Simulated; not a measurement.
# Co7O9, a composed functional: a self-consistent calculation at fixed positions

Program: an electronic-structure code (development build), plane waves with its own PAW datasets. The cell is a known structure type with other elements put in, then strained and with its atoms displaced. It was generated, and needn't be a real material.

## Input

Lengths are in Å, energies in eV and positions fractional. Keys for the starting density, mixing and convergence are left out.

```yaml
crystal:
  lattice:
    - [0.007366, 2.800044, -0.000367]
    - [4.695228, -1.387685, 0.001617]
    - [2.240983, 0.007312, -10.850235]
  atoms:
    - { symbol: Co, position: [0.511515, 0.01002, 0.506082] }
    - { symbol: Co, position: [0.287436, 0.533631, 0.378082] }
    - { symbol: Co, position: [0.704375, 0.504927, 0.624593] }
    - { symbol: Co, position: [0.322028, 0.690076, 0.074995] }
    - { symbol: Co, position: [0.64501, 0.31214, 0.938436] }
    - { symbol: Co, position: [0.068092, 0.162666, 0.219378] }
    - { symbol: Co, position: [0.902006, 0.823065, 0.804895] }
    - { symbol: O, position: [0.479528, 0.855312, 0.206405] }
    - { symbol: O, position: [0.514255, 0.117544, 0.783997] }
    - { symbol: O, position: [0.960342, 0.982422, 0.007202] }
    - { symbol: O, position: [0.13292, 0.227536, 0.52827] }
    - { symbol: O, position: [0.875229, 0.734897, 0.445206] }
    - { symbol: O, position: [0.323604, 0.70489, 0.652493] }
    - { symbol: O, position: [0.632549, 0.239373, 0.343193] }
    - { symbol: O, position: [0.32028, 0.597214, 0.895729] }
    - { symbol: O, position: [0.658486, 0.386003, 0.095506] }
kpoints:
  mp_grid: { grid: [7, 4, 2], shift: [0.0, 0.0, 0.0] }
magnetization:
  spin_polarized: false
scf:
  occupations: { method: fermi_dirac }
  lower_state_search: "off"
hamiltonian:
  pseudopotentials: { kind: paw }
  xc:
    exchange: { pbe: { weight: 1.0, kappa: 0.601, mu: 0.1602 } }
    correlation: { pbe: { weight: 1.0, beta: 0.0494 } }
basis:
  ecutwfc: 420
```

## Result

- Free energy: -40792.2268 eV per cell, -2549.5142 eV per atom (its zero depends on the PAW datasets)
- Energy extrapolated to zero smearing: -40791.9229 eV per cell
- Valence electrons: 173
- k-points at the start of the run: 30
- Spin: not polarised

Electrons near each atom are the smooth valence density's integral over a sphere (radii in Å: Co 1.39, O 0.95). The spheres may overlap, only waves up to 11 Å⁻¹ are summed, and the values aren't ionic charges.

| Atom | Electrons |
|---|---|
| Co 1 | 18.04 |
| Co 2 | 17.25 |
| Co 3 | 17.65 |
| Co 4 | 17.55 |
| Co 5 | 17.44 |
| Co 6 | 16.95 |
| Co 7 | 17.28 |
| O 8 | 5.62 |
| O 9 | 5.57 |
| O 10 | 5.60 |
| O 11 | 5.75 |
| O 12 | 5.69 |
| O 13 | 5.78 |
| O 14 | 5.66 |
| O 15 | 5.74 |
| O 16 | 5.70 |

Long-wave Fourier components of the smooth valence density, as its integral over the cell times exp(-iG·r), in electrons:

| h k l | d, Å | Re | Im |
|---|---|---|---|
| 0 0 1 | 10.851 | -1.06 | -2.06 |
| 0 0 2 | 5.426 | 14.3 | 1.73 |
| 0 1 0 | 4.602 | -7.86 | 3.89 |
| 0 1 1 | 4.582 | -13.1 | -1.28 |
| 0 1 -1 | 3.959 | 13.4 | 2.58 |
| 0 1 2 | 3.922 | -1.44 | -0.65 |
| 0 0 3 | 3.617 | -8.27 | 1.73 |
| 0 1 -2 | 3.205 | -13.1 | -2.45 |
| 0 1 3 | 3.172 | -6.34 | 0.21 |
| 0 0 4 | 2.713 | -4.70 | -3.64 |
| 1 0 0 | 2.683 | -16.8 | 1.18 |
| 1 -1 0 | 2.675 | -4.95 | 0.44 |
| 1 0 1 | 2.641 | -18.9 | -1.07 |
| 1 -1 -1 | 2.633 | -28.9 | -4.58 |

This state isn't known to be the ground state.
